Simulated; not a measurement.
# NaTiRb2F6, r2SCAN +U: a self-consistent calculation at fixed positions

Program: an electronic-structure code (development build), plane waves with its own PAW datasets. The cell is a known structure type with other elements put in, at an estimated volume. It was generated, and needn't be a real material.

## Input

Lengths are in Å, energies in eV and positions fractional. Keys for the starting density, mixing and convergence are left out.

```yaml
crystal:
  lattice:
    - [0.0, 4.205633, 4.205633]
    - [4.205633, 0.0, 4.205633]
    - [4.205633, 4.205633, 0.0]
  atoms:
    - { symbol: Na, position: [0.5, 0.5, 0.5] }
    - { symbol: Ti, position: [0.0, 0.0, 0.0] }
    - { symbol: Rb, position: [0.25, 0.25, 0.25] }
    - { symbol: Rb, position: [0.75, 0.75, 0.75] }
    - { symbol: F, position: [0.766, 0.234, 0.234] }
    - { symbol: F, position: [0.234, 0.766, 0.234] }
    - { symbol: F, position: [0.234, 0.766, 0.766] }
    - { symbol: F, position: [0.766, 0.234, 0.766] }
    - { symbol: F, position: [0.234, 0.234, 0.766] }
    - { symbol: F, position: [0.766, 0.766, 0.234] }
kpoints:
  mp_grid: { grid: [4, 4, 4], shift: [0.0, 0.0, 0.0] }
magnetization:
  spin_polarized: true
scf:
  occupations: { method: fermi_dirac }
hamiltonian:
  pseudopotentials: { kind: paw }
  xc: r2scan
  hubbard:
    projectors: all-electron-ortho-atomic
    sites: [{ species: Ti, l: d, u_eff: 4.03 }]
    double_counting: amf
basis:
  ecutwfc: 500
```

## Result

- Free energy: -15424.8743 eV per cell, -1542.4874 eV per atom (its zero depends on the PAW datasets)
- Energy extrapolated to zero smearing: -15424.8743 eV per cell
- Valence electrons: 81
- k-points at the start of the run: 36 (the crystal's symmetry wasn't imposed)
- Spin: collinear
- Total spin moment of the cell: about 1.0 μB

Electrons near each atom are the smooth valence density's integral over a sphere (radii in Å: Na 1.40, Ti 1.40, Rb 1.40, F 0.96). The spheres may overlap, only waves up to 11 Å⁻¹ are summed, and the values aren't ionic charges. The spin moments are the program's own, from other spheres that don't overlap.

| Atom | Electrons | Spin moment, μB |
|---|---|---|
| Na 1 | 8.51 | 0.00 |
| Ti 2 | 11.62 | 0.67 |
| Rb 3 | 7.47 | 0.00 |
| Rb 4 | 7.47 | 0.00 |
| F 5 | 6.76 | 0.01 |
| F 6 | 6.77 | 0.03 |
| F 7 | 6.76 | 0.01 |
| F 8 | 6.77 | 0.03 |
| F 9 | 6.76 | 0.01 |
| F 10 | 6.76 | 0.01 |

Eigenvalues of the Hubbard occupation matrices (spin up; spin down):

- Ti 2 3d: 0.09 0.09 0.18 0.19 0.99; 0.08 0.10 0.10 0.19 0.19

Long-wave Fourier components of the smooth valence density, as its integral over the cell times exp(-iG·r), in electrons:

| h k l | d, Å | Re | Im |
|---|---|---|---|
| 0 0 1 | 4.856 | 5.52 | 0.00 |
| 0 1 0 | 4.856 | 5.55 | 0.00 |
| 1 0 0 | 4.856 | 5.52 | 0.00 |
| 1 1 1 | 4.856 | 5.55 | 0.00 |
| 0 1 1 | 4.206 | 17.5 | 0.00 |
| 1 0 1 | 4.206 | 17.4 | 0.00 |
| 1 1 0 | 4.206 | 17.5 | 0.00 |
| 0 1 -1 | 2.974 | 11.4 | 0.00 |
| 1 0 -1 | 2.974 | 11.4 | 0.00 |
| 1 1 2 | 2.974 | 11.4 | 0.00 |
| 1 2 1 | 2.974 | 11.6 | 0.00 |
| 1 -1 0 | 2.974 | 11.4 | 0.00 |
| 2 1 1 | 2.974 | 11.4 | 0.00 |
| 0 1 2 | 2.536 | -0.92 | 0.00 |

This state isn't known to be the ground state.
